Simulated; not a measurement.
# H4PtNa2, a composed functional: a self-consistent calculation at fixed positions

Program: an electronic-structure code (development build), plane waves with its own PAW datasets. The cell matches entry 8104240 of the Crystallography Open Database, at 1.032 times its volume per atom.

## Input

Lengths are in Å, energies in eV and positions fractional. Keys for the starting density, mixing and convergence are left out.

```yaml
crystal:
  lattice:
    - [-2.662962, 2.662962, 3.43608]
    - [2.662962, -2.662962, 3.43608]
    - [2.662962, 2.662962, -3.43608]
  atoms:
    - { symbol: H, position: [0.214, 0.214, 0.428] }
    - { symbol: H, position: [0.214, 0.786, 0.0] }
    - { symbol: H, position: [0.786, 0.786, 0.572] }
    - { symbol: H, position: [0.786, 0.214, 0.0] }
    - { symbol: Pt, position: [0.0, 0.0, 0.0] }
    - { symbol: Na, position: [0.75, 0.25, 0.5] }
    - { symbol: Na, position: [0.25, 0.75, 0.5] }
kpoints:
  mp_grid: { grid: [4, 4, 5], shift: [0.0, 0.0, 0.5] }
magnetization:
  spin_polarized: false
scf:
  occupations: { method: fermi_dirac, width: 0.0133 }
  lower_state_search: "off"
hamiltonian:
  pseudopotentials: { kind: paw }
  xc: { exchange: r2scan, correlation: pbe }
basis:
  ecutwfc: 500
```

## Result

- Free energy: -15579.2203 eV per cell, -2225.6029 eV per atom (its zero depends on the PAW datasets)
- Energy extrapolated to zero smearing: -15579.2203 eV per cell
- Valence electrons: 40
- k-points at the start of the run: 27
- Spin: not polarised

Electrons near each atom are the smooth valence density's integral over a sphere (radii in Å: H 0.66, Pt 1.40, Na 1.40). The spheres may overlap, only waves up to 11 Å⁻¹ are summed, and the values aren't ionic charges.

| Atom | Electrons |
|---|---|
| H 1 | 0.74 |
| H 2 | 0.74 |
| H 3 | 0.74 |
| H 4 | 0.74 |
| Pt 5 | 17.50 |
| Na 6 | 8.21 |
| Na 7 | 8.21 |

Long-wave Fourier components of the smooth valence density, as its integral over the cell times exp(-iG·r), in electrons:

| h k l | d, Å | Re | Im |
|---|---|---|---|
| 0 1 0 | 4.210 | 14.6 | 0.00 |
| 0 1 -1 | 4.210 | 14.6 | 0.00 |
| 1 0 0 | 4.210 | 14.6 | 0.00 |
| 1 0 -1 | 4.210 | 14.6 | 0.00 |
| 0 0 1 | 3.766 | -1.31 | 0.00 |
| 1 -1 0 | 3.766 | -1.31 | 0.00 |
| 1 1 -1 | 3.436 | 1.36 | 0.00 |
| 1 -1 1 | 2.663 | 19.9 | 0.00 |
| 1 -1 -1 | 2.663 | 19.9 | 0.00 |
| 2 0 -1 | 2.538 | 21.5 | 0.00 |
| 0 2 -1 | 2.538 | 21.5 | 0.00 |
| 1 1 0 | 2.538 | 21.5 | 0.00 |
| 1 1 -2 | 2.538 | 21.5 | 0.00 |
| 2 -1 0 | 2.251 | 7.19 | 0.00 |

This state isn't known to be the ground state.
